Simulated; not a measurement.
# VO3Ba, a composed functional: a self-consistent calculation at fixed positions

Program: an electronic-structure code (development build), plane waves with its own PAW datasets. The cell is a known structure type with other elements put in, at an estimated volume. It was generated, and needn't be a real material.

## Input

Lengths are in Å, energies in eV and positions fractional. Keys for the starting density, mixing and convergence are left out.

```yaml
crystal:
  lattice:
    - [3.9960327, 0.0, 0.0]
    - [0.0, 3.9960327, 0.0]
    - [0.0, 0.0, 4.02957071]
  atoms:
    - { symbol: V, position: [0.5, 0.5, 0.51], spin: 2.0 }
    - { symbol: O, position: [0.5, 0.0, 0.479], spin: 0.0 }
    - { symbol: O, position: [0.0, 0.5, 0.479], spin: 0.0 }
    - { symbol: O, position: [0.5, 0.5, 0.978], spin: 0.0 }
    - { symbol: Ba, position: [0.0, 0.0, 0.0], spin: 0.0 }
kpoints:
  mp_grid: { grid: [5, 5, 5], shift: [0, 0, 0] }
magnetization:
  spin_polarized: true
scf:
  occupations: { method: cold, width: 0.0336 }
hamiltonian:
  pseudopotentials: { kind: paw }
  xc:
    exchange: pbe
    correlation: pbe
    exx: { coeff: 0.357, omega: 0.198 }
basis:
  ecutwfc: 420
```

## Result

- Free energy: -10574.6956 eV per cell, -2114.9391 eV per atom (its zero depends on the PAW datasets)
- Energy extrapolated to zero smearing: -10574.6956 eV per cell
- Valence electrons: 41
- k-points at the start of the run: 18
- Spin: collinear
- Total spin moment of the cell: about 1.0 μB

Electrons near each atom are the smooth valence density's integral over a sphere (radii in Å: V 1.40, O 0.95, Ba 1.40). The spheres may overlap, only waves up to 11 Å⁻¹ are summed, and the values aren't ionic charges. The spin moments are the program's own, from other spheres that don't overlap.

| Atom | Electrons | Spin moment, μB |
|---|---|---|
| V 1 | 12.68 | 0.82 |
| O 2 | 5.74 | 0.02 |
| O 3 | 5.74 | 0.00 |
| O 4 | 5.73 | -0.04 |
| Ba 5 | 7.41 | 0.00 |

Long-wave Fourier components of the smooth valence density, as the integral over the cell of the density times exp(-iG·r), in electrons:

| h k l | d, Å | Re | Im |
|---|---|---|---|
| 0 0 1 | 4.030 | -9.51 | -0.03 |
| 0 1 0 | 3.996 | -9.43 | 0.00 |
| 1 0 0 | 3.996 | -9.47 | 0.00 |
| 0 1 1 | 2.837 | 6.45 | -1.13 |
| 0 1 -1 | 2.837 | 6.45 | 1.13 |
| 1 0 1 | 2.837 | 6.40 | -1.13 |
| 1 0 -1 | 2.837 | 6.54 | 1.12 |
| 1 1 0 | 2.826 | 6.35 | 0.00 |
| 1 -1 0 | 2.826 | 6.35 | 0.00 |
| 1 1 1 | 2.313 | 6.17 | 1.91 |
| 1 1 -1 | 2.313 | 6.11 | -1.91 |
| 1 -1 1 | 2.313 | 6.17 | 1.91 |
| 1 -1 -1 | 2.313 | 6.11 | -1.91 |
| 0 0 2 | 2.015 | 15.5 | 1.76 |

This state isn't known to be the ground state. A hybrid can settle in a wrong state on a partly filled d or f shell, so these values are doubtful.
